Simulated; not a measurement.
# DyYbSe2, r2SCAN: a self-consistent calculation at fixed positions

Program: an electronic-structure code (development build), plane waves with its own PAW datasets. The cell is a known structure type with other elements put in, at an estimated volume. It was generated, and needn't be a real material.

## Input

Lengths are in Å, energies in eV and positions fractional. Keys for the starting density, mixing and convergence are left out.

```yaml
crystal:
  lattice:
    - [2.04759442, 3.54653531, 0.0]
    - [-2.04759442, 3.54653531, 0.0]
    - [0.0, -2.36435357, 6.98952065]
  atoms:
    - { symbol: Dy, position: [0.0, 0.0, 0.0] }
    - { symbol: Yb, position: [0.5, 0.5, 0.5] }
    - { symbol: Se, position: [0.24238, 0.24238, 0.72714] }
    - { symbol: Se, position: [0.75762, 0.75762, 0.27286] }
kpoints:
  mp_grid: { grid: [5, 5, 3], shift: [0.5, 0.5, 0.5] }
magnetization:
  spin_polarized: false
scf:
  occupations: { method: methfessel_paxton, width: 0.0149 }
hamiltonian:
  pseudopotentials: { kind: paw }
  xc: r2scan
basis:
  ecutwfc: 500
```

## Result

- Free energy: -35384.2010 eV per cell, -8846.0503 eV per atom (its zero depends on the PAW datasets)
- Energy extrapolated to zero smearing: -35384.2007 eV per cell
- Valence electrons: 76
- k-points at the start of the run: 24
- Spin: not polarised

Electrons near each atom are the smooth valence density's integral over a sphere (radii in Å: Dy 1.40, Yb 1.40, Se 1.40). The spheres may overlap, only waves up to 11 Å⁻¹ are summed, and the values aren't ionic charges.

| Atom | Electrons |
|---|---|
| Dy 1 | 17.81 |
| Yb 2 | 22.11 |
| Se 3 | 15.20 |
| Se 4 | 15.20 |

Long-wave Fourier components of the smooth valence density, as its integral over the cell times exp(-iG·r), in electrons:

| h k l | d, Å | Re | Im |
|---|---|---|---|
| 0 0 1 | 6.989 | -8.30 | 0.00 |
| 1 0 0 | 3.497 | -2.78 | 0.00 |
| 0 1 0 | 3.497 | -2.78 | 0.00 |
| 1 1 -1 | 3.497 | -2.78 | 0.00 |
| 0 0 2 | 3.495 | 8.79 | 0.00 |
| 1 0 -1 | 3.360 | 7.80 | 0.00 |
| 0 1 -1 | 3.360 | 7.80 | 0.00 |
| 1 1 0 | 3.360 | 7.80 | 0.00 |
| 1 0 1 | 2.937 | 50.0 | 0.00 |
| 1 1 -2 | 2.937 | 50.0 | 0.00 |
| 0 1 1 | 2.937 | 50.0 | 0.00 |
| 0 1 -2 | 2.708 | 1.12 | 0.00 |
| 1 0 -2 | 2.708 | 1.12 | 0.00 |
| 1 1 1 | 2.708 | 1.11 | 0.00 |

This state isn't known to be the ground state.
